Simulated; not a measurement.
# Ba2S6Ta2, a composed functional: a self-consistent calculation at fixed positions

Program: an electronic-structure code (development build), plane waves with its own PAW datasets. The cell is a slab in vacuum. It was generated, and needn't be a real material.

## Input

Lengths are in Å, energies in eV and positions fractional. Keys for the starting density, mixing and convergence are left out.

```yaml
crystal:
  lattice:
    - [7.02541, 0.0, 0.0]
    - [-3.668856, 5.668443, 0.0]
    - [0.0, 0.0, 15.739888]
  atoms:
    - { symbol: Ba, position: [0.356607, 0.682312, 0.230763] }
    - { symbol: Ba, position: [0.646064, 0.31328, 0.043967] }
    - { symbol: S, position: [0.189759, 0.323809, 0.054178] }
    - { symbol: S, position: [0.824526, 0.155432, 0.233136] }
    - { symbol: S, position: [0.647347, 0.827547, 0.03669] }
    - { symbol: S, position: [0.838628, 0.647273, 0.237347] }
    - { symbol: S, position: [0.155284, 0.803806, 0.037763] }
    - { symbol: S, position: [0.332954, 0.169263, 0.225103] }
    - { symbol: Ta, position: [0.041431, 0.98259, 0.327165] }
    - { symbol: Ta, position: [0.012999, 0.995483, 0.137598] }
kpoints:
  mp_grid: { grid: [3, 3, 1], shift: [0.5, 0.0, 0.0] }
magnetization:
  spin_polarized: false
scf:
  occupations: { method: fermi_dirac }
  lower_state_search: "off"
hamiltonian:
  pseudopotentials: { kind: paw }
  xc: { exchange: { rpw86: 0.42, rpbe: 0.58 }, correlation: pbe }
basis:
  ecutwfc: 420
```

## Result

- Free energy: -37364.9225 eV per cell, -3736.4922 eV per atom (its zero depends on the PAW datasets)
- Energy extrapolated to zero smearing: -37364.7632 eV per cell
- Valence electrons: 82
- k-points at the start of the run: 5
- Spin: not polarised

Electrons near each atom are the smooth valence density's integral over a sphere (radii in Å: Ba 1.40, S 1.32, Ta 1.40). The spheres may overlap, only waves up to 11 Å⁻¹ are summed, and the values aren't ionic charges.

| Atom | Electrons |
|---|---|
| Ba 1 | 7.32 |
| Ba 2 | 7.30 |
| S 3 | 5.35 |
| S 4 | 5.27 |
| S 5 | 5.16 |
| S 6 | 5.40 |
| S 7 | 5.22 |
| S 8 | 5.54 |
| Ta 9 | 11.06 |
| Ta 10 | 11.25 |

Long-wave Fourier components of the smooth valence density, as its integral over the cell times exp(-iG·r), in electrons:

| h k l | d, Å | Re | Im |
|---|---|---|---|
| 0 0 1 | 15.740 | 31.6 | -54.7 |
| 0 0 2 | 7.870 | -11.1 | -20.2 |
| 1 -1 0 | 6.045 | 17.9 | -5.06 |
| 1 0 0 | 5.898 | 16.1 | -3.97 |
| 0 1 0 | 5.668 | 19.1 | 1.70 |
| 1 -1 1 | 5.643 | -1.63 | -15.3 |
| 1 -1 -1 | 5.643 | 3.99 | 14.4 |
| 1 0 1 | 5.523 | -4.91 | -13.2 |
| 1 0 -1 | 5.523 | 3.15 | 15.0 |
| 0 1 1 | 5.333 | 3.12 | -16.9 |
| 0 1 -1 | 5.333 | -0.55 | 13.8 |
| 0 0 3 | 5.247 | 8.52 | 0.45 |
| 1 -1 2 | 4.794 | -4.76 | -2.71 |
| 1 -1 -2 | 4.794 | -8.05 | 0.93 |

This state isn't known to be the ground state.
